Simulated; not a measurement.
# Bi2Fe2O6, r2SCAN: a self-consistent calculation at fixed positions

Program: an electronic-structure code (development build), plane waves with its own PAW datasets. The cell is a slab in vacuum. It was generated, and needn't be a real material.

## Input

Lengths are in Å, energies in eV and positions fractional. Keys for the starting density, mixing and convergence are left out.

```yaml
crystal:
  lattice:
    - [5.728767, 0.0, 0.0]
    - [2.851285, 4.759312, 0.0]
    - [0.0, 0.0, 14.339208]
  atoms:
    - { symbol: Bi, position: [0.720989, 0.710292, 0.27976] }
    - { symbol: Bi, position: [0.38363, 0.365179, 0.117486] }
    - { symbol: Fe, position: [0.709508, 0.63669, 0.030342] }
    - { symbol: Fe, position: [0.099933, 0.977631, 0.194954] }
    - { symbol: O, position: [0.987243, 0.739488, 0.086281] }
    - { symbol: O, position: [0.205376, 0.553188, 0.259017] }
    - { symbol: O, position: [0.482375, 0.749762, 0.129699] }
    - { symbol: O, position: [0.015184, 0.289876, 0.107332] }
    - { symbol: O, position: [0.302976, 0.023843, 0.292823] }
    - { symbol: O, position: [0.763376, 0.096113, 0.25863] }
kpoints:
  mp_grid: { grid: [4, 4, 1], shift: [0.5, 0.5, 0.0] }
magnetization:
  spin_polarized: false
scf:
  occupations: { method: fermi_dirac }
  lower_state_search: "off"
hamiltonian:
  pseudopotentials: { kind: paw }
  xc: r2scan
basis:
  ecutwfc: 500
```

## Result

- Free energy: -37192.7336 eV per cell, -3719.2734 eV per atom (its zero depends on the PAW datasets)
- Energy extrapolated to zero smearing: -37192.5786 eV per cell
- Valence electrons: 98
- k-points at the start of the run: 8
- Spin: not polarised

Electrons near each atom are the smooth valence density's integral over a sphere (radii in Å: Bi 1.40, Fe 1.40, O 0.95). The spheres may overlap, only waves up to 11 Å⁻¹ are summed, and the values aren't ionic charges.

| Atom | Electrons |
|---|---|
| Bi 1 | 12.56 |
| Bi 2 | 12.62 |
| Fe 3 | 15.56 |
| Fe 4 | 15.84 |
| O 5 | 5.56 |
| O 6 | 5.49 |
| O 7 | 5.66 |
| O 8 | 5.55 |
| O 9 | 5.57 |
| O 10 | 5.54 |

Long-wave Fourier components of the smooth valence density, as its integral over the cell times exp(-iG·r), in electrons:

| h k l | d, Å | Re | Im |
|---|---|---|---|
| 0 0 1 | 14.339 | 40.2 | -70.5 |
| 0 0 2 | 7.170 | -21.3 | -35.4 |
| 1 0 0 | 4.914 | 3.09 | 2.97 |
| 1 1 0 | 4.902 | -6.54 | -11.3 |
| 0 0 3 | 4.780 | -1.95 | 0.51 |
| 0 1 0 | 4.759 | -2.41 | 17.9 |
| 1 0 1 | 4.649 | -4.30 | -0.87 |
| 1 0 -1 | 4.649 | 5.04 | 8.58 |
| 1 1 1 | 4.639 | -7.45 | -6.63 |
| 1 1 -1 | 4.639 | 1.58 | -6.19 |
| 0 1 1 | 4.517 | -1.78 | 0.47 |
| 0 1 -1 | 4.517 | -21.2 | 14.1 |
| 1 0 2 | 4.053 | -14.9 | 8.00 |
| 1 0 -2 | 4.053 | 1.91 | 15.6 |

This state isn't known to be the ground state.
